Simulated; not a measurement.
# ErS2Tl, PBE: a self-consistent calculation at fixed positions

Program: an electronic-structure code (development build), plane waves with its own PAW datasets. The cell is strained, with displaced atoms. It was generated, and needn't be a real material.

## Input

Lengths are in Å, energies in eV and positions fractional. Keys for the starting density, mixing and convergence are left out.

```yaml
crystal:
  lattice:
    - [2.032812, 3.522227, -0.093466]
    - [-1.980204, 3.491854, -0.041509]
    - [-0.115652, -2.485187, 7.9002]
  atoms:
    - { symbol: Er, position: [0.048549, 0.016197, 0.018408] }
    - { symbol: S, position: [0.313733, 0.304791, 0.813165] }
    - { symbol: S, position: [0.740113, 0.818559, 0.198522] }
    - { symbol: Tl, position: [0.405434, 0.505147, 0.476542] }
kpoints:
  mp_grid: { grid: [5, 5, 3], shift: [0.0, 0.0, 0.5] }
magnetization:
  spin_polarized: true
scf:
  occupations: { method: methfessel_paxton, width: 0.0676 }
hamiltonian:
  pseudopotentials: { kind: paw }
  xc: pbe
basis:
  ecutwfc: 420
```

## Result

- Free energy: -25340.6780 eV per cell, -6335.1695 eV per atom (its zero depends on the PAW datasets)
- Energy extrapolated to zero smearing: -25340.6788 eV per cell
- Valence electrons: 47
- k-points at the start of the run: 38
- Spin: collinear
- Total spin moment of the cell: about 3.0 μB

Electrons near each atom are the smooth valence density's integral over a sphere (radii in Å: Er 1.40, S 1.32, Tl 1.40). The spheres may overlap, only waves up to 11 Å⁻¹ are summed, and the values aren't ionic charges. The spin moments are the program's own, from other spheres that don't overlap.

| Atom | Electrons | Spin moment, μB |
|---|---|---|
| Er 1 | 19.85 | 2.76 |
| S 2 | 5.26 | 0.09 |
| S 3 | 5.39 | 0.04 |
| Tl 4 | 11.14 | 0.01 |

Long-wave Fourier components of the smooth valence density, as its integral over the cell times exp(-iG·r), in electrons:

| h k l | d, Å | Re | Im |
|---|---|---|---|
| 0 0 1 | 7.849 | 12.5 | -4.11 |
| 0 0 2 | 3.925 | 18.8 | -0.87 |
| 1 1 -1 | 3.486 | 6.73 | -7.13 |
| 1 0 0 | 3.445 | 6.80 | -8.80 |
| 0 1 0 | 3.425 | 7.90 | -1.40 |
| 1 0 -1 | 3.396 | 15.9 | 1.28 |
| 1 1 0 | 3.325 | 15.3 | 1.27 |
| 0 1 -1 | 3.317 | 17.4 | 0.85 |
| 1 1 -2 | 3.063 | 25.4 | -2.90 |
| 0 1 1 | 2.987 | 25.5 | -4.41 |
| 1 0 1 | 2.958 | 22.3 | -2.11 |
| 1 0 -2 | 2.867 | 5.32 | -2.78 |
| 0 1 -2 | 2.785 | 4.52 | 4.83 |
| 1 1 1 | 2.762 | 5.05 | -9.54 |

This state isn't known to be the ground state. An open f shell has many self-consistent states, and a run often ends in a higher one.
